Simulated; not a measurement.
# Ge2Gd2Ti2, r2SCAN: a self-consistent calculation at fixed positions

Program: an electronic-structure code (development build), plane waves with its own PAW datasets. The cell is strained, with displaced atoms. It was generated, and needn't be a real material.

## Input

Lengths are in Å, energies in eV and positions fractional. Keys for the starting density, mixing and convergence are left out.

```yaml
crystal:
  lattice:
    - [-0.006125, 4.119025, 0.029424]
    - [4.009312, -0.006125, 0.002815]
    - [1.996263, 2.000739, -7.792771]
  atoms:
    - { symbol: Ge, position: [0.104671, 0.165558, 0.746932] }
    - { symbol: Ge, position: [0.920304, 0.911403, 0.221447] }
    - { symbol: Gd, position: [0.278455, 0.281002, 0.349048] }
    - { symbol: Gd, position: [0.626147, 0.622304, 0.684618] }
    - { symbol: Ti, position: [0.542391, 0.0029, 0.968292] }
    - { symbol: Ti, position: [0.955112, 0.439997, 0.982001] }
kpoints:
  mp_grid: { grid: [5, 5, 3], shift: [0.5, 0.5, 0.0] }
magnetization:
  spin_polarized: false
scf:
  occupations: { method: fermi_dirac }
  lower_state_search: standard
hamiltonian:
  pseudopotentials: { kind: paw }
  xc: r2scan
basis:
  ecutwfc: 500
```

## Result

- Free energy: -32293.3759 eV per cell, -5382.2293 eV per atom (its zero depends on the PAW datasets)
- Energy extrapolated to zero smearing: -32293.1827 eV per cell
- Valence electrons: 88
- k-points at the start of the run: 38
- Spin: not polarised

Electrons near each atom are the smooth valence density's integral over a sphere (radii in Å: Ge 1.40, Gd 1.40, Ti 1.40). The spheres may overlap, only waves up to 11 Å⁻¹ are summed, and the values aren't ionic charges.

| Atom | Electrons |
|---|---|
| Ge 1 | 13.41 |
| Ge 2 | 13.20 |
| Gd 3 | 15.88 |
| Gd 4 | 16.03 |
| Ti 5 | 10.97 |
| Ti 6 | 11.08 |

Long-wave Fourier components of the smooth valence density, as its integral over the cell times exp(-iG·r), in electrons:

| h k l | d, Å | Re | Im |
|---|---|---|---|
| 0 0 1 | 7.808 | 7.85 | 5.36 |
| 1 0 0 | 3.997 | 7.34 | -0.15 |
| 1 0 1 | 3.969 | -0.78 | 1.57 |
| 0 0 2 | 3.904 | -18.0 | 3.78 |
| 0 1 0 | 3.885 | 3.98 | -10.8 |
| 0 1 1 | 3.882 | 4.66 | -7.75 |
| 1 0 -1 | 3.253 | 11.7 | 15.5 |
| 1 0 2 | 3.208 | 6.20 | 2.88 |
| 0 1 -1 | 3.179 | 7.72 | 9.59 |
| 0 1 2 | 3.174 | 11.1 | 0.99 |
| 1 -1 0 | 2.877 | 24.9 | 5.38 |
| 1 1 1 | 2.869 | 24.3 | 1.16 |
| 1 -1 -1 | 2.708 | -17.0 | 3.68 |
| 1 1 0 | 2.702 | -17.1 | -9.35 |

This state isn't known to be the ground state.
